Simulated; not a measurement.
# Cr2Se4, PBE: a self-consistent calculation at fixed positions

Program: an electronic-structure code (development build), plane waves with its own PAW datasets. The cell is a known structure type with other elements put in, at an estimated volume. It was generated, and needn't be a real material.

## Input

Lengths are in Å, energies in eV and positions fractional. Keys for the starting density, mixing and convergence are left out.

```yaml
crystal:
  lattice:
    - [1.76124751, 3.05057239, 0.0]
    - [5.28374456, -3.05057239, 0.0]
    - [0.0, 0.0, 5.08023628]
  atoms:
    - { symbol: Cr, position: [0.0, 0.0, 0.0], spin: 3.0 }
    - { symbol: Cr, position: [0.5, 0.5, 0.0], spin: 3.0 }
    - { symbol: Se, position: [0.0, 0.3333, 0.7164] }
    - { symbol: Se, position: [0.5, 0.8333, 0.7164] }
    - { symbol: Se, position: [0.0, 0.6667, 0.2836] }
    - { symbol: Se, position: [0.5, 0.1667, 0.2836] }
kpoints:
  mp_grid: { grid: [5, 3, 4], shift: [0.0, 0.0, 0.5] }
magnetization:
  spin_polarized: true
scf:
  occupations: { method: fermi_dirac }
hamiltonian:
  pseudopotentials: { kind: paw }
  xc: pbe
basis:
  ecutwfc: 420
```

## Result

- Free energy: -28633.9973 eV per cell, -4772.3329 eV per atom (its zero depends on the PAW datasets)
- Energy extrapolated to zero smearing: -28633.9405 eV per cell
- Valence electrons: 92
- k-points at the start of the run: 18
- Spin: collinear
- Total spin moment of the cell: about 4.5 μB

Electrons near each atom are the smooth valence density's integral over a sphere (radii in Å: Cr 1.40, Se 1.40). The spheres may overlap, only waves up to 11 Å⁻¹ are summed, and the values aren't ionic charges. The spin moments are the program's own, from other spheres that don't overlap.

| Atom | Electrons | Spin moment, μB |
|---|---|---|
| Cr 1 | 13.47 | 2.39 |
| Cr 2 | 13.47 | 2.39 |
| Se 3 | 15.09 | -0.14 |
| Se 4 | 15.09 | -0.14 |
| Se 5 | 15.09 | -0.14 |
| Se 6 | 15.09 | -0.14 |

Long-wave Fourier components of the smooth valence density, as its integral over the cell times exp(-iG·r), in electrons:

| h k l | d, Å | Re | Im |
|---|---|---|---|
| 0 0 1 | 5.080 | 12.3 | 0.00 |
| 1 1 0 | 3.051 | -3.02 | 0.00 |
| 1 -1 0 | 3.051 | -3.02 | 0.00 |
| 0 2 0 | 3.051 | -3.05 | 0.00 |
| 1 1 1 | 2.615 | 54.5 | 0.00 |
| 1 1 -1 | 2.615 | -12.4 | 0.00 |
| 1 -1 1 | 2.615 | -12.4 | 0.00 |
| 1 -1 -1 | 2.615 | 54.5 | 0.00 |
| 0 2 1 | 2.615 | -12.4 | 0.00 |
| 0 2 -1 | 2.615 | 54.4 | 0.00 |
| 0 0 2 | 2.540 | -18.7 | 0.00 |
| 1 1 2 | 1.952 | 16.0 | 0.00 |
| 1 1 -2 | 1.952 | 37.5 | 0.00 |
| 1 -1 2 | 1.952 | 37.5 | 0.00 |

This state isn't known to be the ground state.
